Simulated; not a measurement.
# Sb2Li5, BLYP: a self-consistent calculation at fixed positions

Program: an electronic-structure code (development build), plane waves with its own PAW datasets. The cell is a crystal's, with a point defect. It was generated, and needn't be a real material.

## Input

Lengths are in Å, energies in eV and positions fractional. Keys for the starting density, mixing and convergence are left out.

```yaml
crystal:
  lattice:
    - [4.578655, -2.0e-06, -7.4e-05]
    - [-2.289329, 3.96542, -0.000107]
    - [-0.000131, -0.000294, 8.093435]
  atoms:
    - { symbol: Sb, position: [0.410493, 0.715374, 0.20284] }
    - { symbol: Sb, position: [0.683997, 0.352034, 0.744976] }
    - { symbol: Li, position: [0.972023, 0.954649, 0.245924] }
    - { symbol: Li, position: [0.344263, 0.667923, 0.601154] }
    - { symbol: Li, position: [0.630049, 0.300699, 0.05165] }
    - { symbol: Li, position: [0.345632, 0.705223, 0.930678] }
    - { symbol: Li, position: [0.607572, 0.301771, 0.439459] }
kpoints:
  mp_grid: { grid: [5, 5, 3], shift: [0.0, 0.0, 0.0] }
magnetization:
  spin_polarized: false
scf:
  occupations: { method: fermi_dirac, width: 0.0244 }
  lower_state_search: "off"
hamiltonian:
  pseudopotentials: { kind: paw }
  xc: blyp
basis:
  ecutwfc: 420
```

## Result

- Free energy: -14030.0985 eV per cell, -2004.2998 eV per atom (its zero depends on the PAW datasets)
- Energy extrapolated to zero smearing: -14030.0956 eV per cell
- Valence electrons: 45
- k-points at the start of the run: 38
- Spin: not polarised

Electrons near each atom are the smooth valence density's integral over a sphere (radii in Å: Sb 1.40, Li 1.40). The spheres may overlap, only waves up to 11 Å⁻¹ are summed, and the values aren't ionic charges.

| Atom | Electrons |
|---|---|
| Sb 1 | 13.39 |
| Sb 2 | 13.20 |
| Li 3 | 2.93 |
| Li 4 | 2.59 |
| Li 5 | 2.87 |
| Li 6 | 3.00 |
| Li 7 | 2.68 |

Long-wave Fourier components of the smooth valence density, as its integral over the cell times exp(-iG·r), in electrons:

| h k l | d, Å | Re | Im |
|---|---|---|---|
| 0 0 1 | 8.093 | 4.06 | -1.22 |
| 0 0 2 | 4.047 | -17.1 | -7.30 |
| 0 1 0 | 3.965 | -9.83 | 2.45 |
| 1 -1 0 | 3.965 | -11.0 | 0.27 |
| 1 0 0 | 3.965 | -17.2 | 3.95 |
| 0 1 -1 | 3.561 | -15.2 | 9.78 |
| 1 0 -1 | 3.561 | 9.20 | -3.94 |
| 1 -1 1 | 3.561 | 13.3 | -1.06 |
| 0 1 1 | 3.561 | 15.1 | -2.78 |
| 1 -1 -1 | 3.561 | -16.4 | 7.32 |
| 1 0 1 | 3.561 | -13.8 | 0.28 |
| 0 1 -2 | 2.832 | -1.20 | -3.32 |
| 1 0 -2 | 2.832 | 6.87 | -7.84 |
| 1 -1 2 | 2.832 | 7.21 | 1.53 |

This state isn't known to be the ground state.
